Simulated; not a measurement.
# Y4Tl4, r2SCAN: a self-consistent calculation at fixed positions

Program: an electronic-structure code (development build), plane waves with its own PAW datasets. The cell is a slab in vacuum. It was generated, and needn't be a real material.

## Input

Lengths are in Å, energies in eV and positions fractional. Keys for the starting density, mixing and convergence are left out.

```yaml
crystal:
  lattice:
    - [3.731235, 0.0, 0.0]
    - [-0.101822, -3.785837, 0.0]
    - [0.0, 0.0, 30.42323293]
  atoms:
    - { symbol: "Y", position: [0.455153, 0.488106, 0.27939174] }
    - { symbol: "Y", position: [0.399632, 0.519636, 0.41017784] }
    - { symbol: "Y", position: [0.378304, 0.528693, 0.53658828] }
    - { symbol: "Y", position: [0.34789, 0.53651, 0.66325177] }
    - { symbol: Tl, position: [0.983121, 0.000805, 0.35087413] }
    - { symbol: Tl, position: [0.894706, 0.996779, 0.47478644] }
    - { symbol: Tl, position: [0.869114, 0.983141, 0.59822751] }
    - { symbol: Tl, position: [0.809617, 0.037227, 0.72060826] }
kpoints:
  mp_grid: { grid: [5, 5, 1], shift: [0.5, 0.0, 0.0] }
magnetization:
  spin_polarized: false
scf:
  occupations: { method: fermi_dirac, width: 0.0103 }
  lower_state_search: "off"
hamiltonian:
  pseudopotentials: { kind: paw }
  xc: r2scan
efield:
  axis: 3
  dipole_correction: true
basis:
  ecutwfc: 500
```

## Result

- Free energy: -61274.6269 eV per cell, -7659.3284 eV per atom (its zero depends on the PAW datasets)
- Energy extrapolated to zero smearing: -61274.6248 eV per cell
- Valence electrons: 96
- k-points at the start of the run: 13
- Spin: not polarised

Electrons near each atom are the smooth valence density's integral over a sphere (radii in Å: Y 1.40, Tl 1.40). The spheres may overlap, only waves up to 11 Å⁻¹ are summed, and the values aren't ionic charges.

| Atom | Electrons |
|---|---|
| Y 1 | 8.68 |
| Y 2 | 8.81 |
| Y 3 | 8.81 |
| Y 4 | 8.82 |
| Tl 5 | 11.43 |
| Tl 6 | 11.44 |
| Tl 7 | 11.44 |
| Tl 8 | 11.32 |

Long-wave Fourier components of the smooth valence density, as its integral over the cell times exp(-iG·r), in electrons:

| h k l | d, Å | Re | Im |
|---|---|---|---|
| 0 0 1 | 30.423 | -60.8 | 2.99 |
| 0 0 2 | 15.212 | -0.11 | -1.16 |
| 0 0 3 | 10.141 | 19.4 | -2.58 |
| 0 0 4 | 7.606 | 0.55 | 1.96 |
| 0 0 5 | 6.085 | -11.0 | 2.36 |
| 0 0 6 | 5.071 | -0.98 | -3.17 |
| 0 0 7 | 4.346 | 7.22 | -2.12 |
| 0 0 8 | 3.803 | 3.56 | 7.68 |
| 0 1 0 | 3.786 | 8.50 | 2.10 |
| 0 1 1 | 3.757 | -6.03 | 4.48 |
| 0 1 -1 | 3.757 | -5.67 | -10.6 |
| 1 0 0 | 3.730 | 4.56 | 4.96 |
| 1 0 1 | 3.702 | -12.9 | 1.25 |
| 1 0 -1 | 3.702 | 3.01 | -4.47 |

This state isn't known to be the ground state.
